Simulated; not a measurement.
# Au3In3Y3, a composed functional: a self-consistent calculation at fixed positions

Program: an electronic-structure code (development build), plane waves with its own PAW datasets. The cell is a known structure type with other elements put in, at an estimated volume, with no exact symmetry. It was generated, and needn't be a real material.

## Input

Lengths are in Å, energies in eV and positions fractional. Keys for the starting density, mixing and convergence are left out.

```yaml
crystal:
  lattice:
    - [3.71454115, 6.40549365, -0.07575249]
    - [-3.9747121, 6.55570383, -0.21878302]
    - [0.07397997, -0.08795509, 3.92743137]
  atoms:
    - { symbol: Au, position: [0.004318, 0.997496, 0.506984] }
    - { symbol: In, position: [0.269553, 0.755607, 0.027766] }
    - { symbol: In, position: [0.73923, 0.029072, 0.943401] }
    - { symbol: In, position: [0.026832, 0.248469, 0.966388] }
    - { symbol: "Y", position: [0.592266, 0.409975, 0.454946] }
    - { symbol: "Y", position: [0.45576, 0.979528, 0.544774] }
    - { symbol: "Y", position: [0.034658, 0.569303, 0.505183] }
    - { symbol: Au, position: [0.337502, 0.347679, 0.996905] }
    - { symbol: Au, position: [0.667303, 0.651877, 0.016709] }
kpoints:
  mp_grid: { grid: [3, 3, 5], shift: [0.0, 0.0, 0.5] }
magnetization:
  spin_polarized: false
scf:
  occupations: { method: fermi_dirac }
  lower_state_search: "off"
hamiltonian:
  pseudopotentials: { kind: paw }
  xc: { exchange: { pbe: 0.48, slater: 0.52 }, correlation: lyp }
basis:
  ecutwfc: 420
```

## Result

- Free energy: -66611.5900 eV per cell, -7401.2878 eV per atom (its zero depends on the PAW datasets)
- Energy extrapolated to zero smearing: -66611.5178 eV per cell
- Valence electrons: 129
- k-points at the start of the run: 23
- Spin: not polarised

Electrons near each atom are the smooth valence density's integral over a sphere (radii in Å: Au 1.40, In 1.40, Y 1.40). The spheres may overlap, only waves up to 11 Å⁻¹ are summed, and the values aren't ionic charges.

| Atom | Electrons |
|---|---|
| Au 1 | 18.08 |
| In 2 | 11.70 |
| In 3 | 11.76 |
| In 4 | 11.66 |
| Y 5 | 8.96 |
| Y 6 | 8.94 |
| Y 7 | 8.90 |
| Au 8 | 18.09 |
| Au 9 | 18.01 |

Long-wave Fourier components of the smooth valence density, as its integral over the cell times exp(-iG·r), in electrons:

| h k l | d, Å | Re | Im |
|---|---|---|---|
| 0 1 0 | 6.720 | 2.14 | -1.71 |
| 1 0 0 | 6.497 | 1.21 | -1.50 |
| 1 1 0 | 6.472 | 7.33 | 0.07 |
| 0 0 1 | 3.922 | 21.0 | 3.17 |
| 1 -1 0 | 3.840 | 21.9 | 9.04 |
| 1 2 0 | 3.825 | 28.5 | 5.90 |
| 2 1 0 | 3.702 | 22.2 | -5.21 |
| 0 1 -1 | 3.471 | -19.3 | -8.93 |
| 1 1 -1 | 3.422 | -9.15 | 1.23 |
| 1 0 1 | 3.371 | -16.2 | 1.30 |
| 0 2 0 | 3.360 | 7.43 | 0.23 |
| 1 0 -1 | 3.345 | -13.7 | -4.26 |
| 0 1 1 | 3.310 | -11.1 | 5.06 |
| 1 1 1 | 3.291 | -13.5 | -6.05 |

This state isn't known to be the ground state.
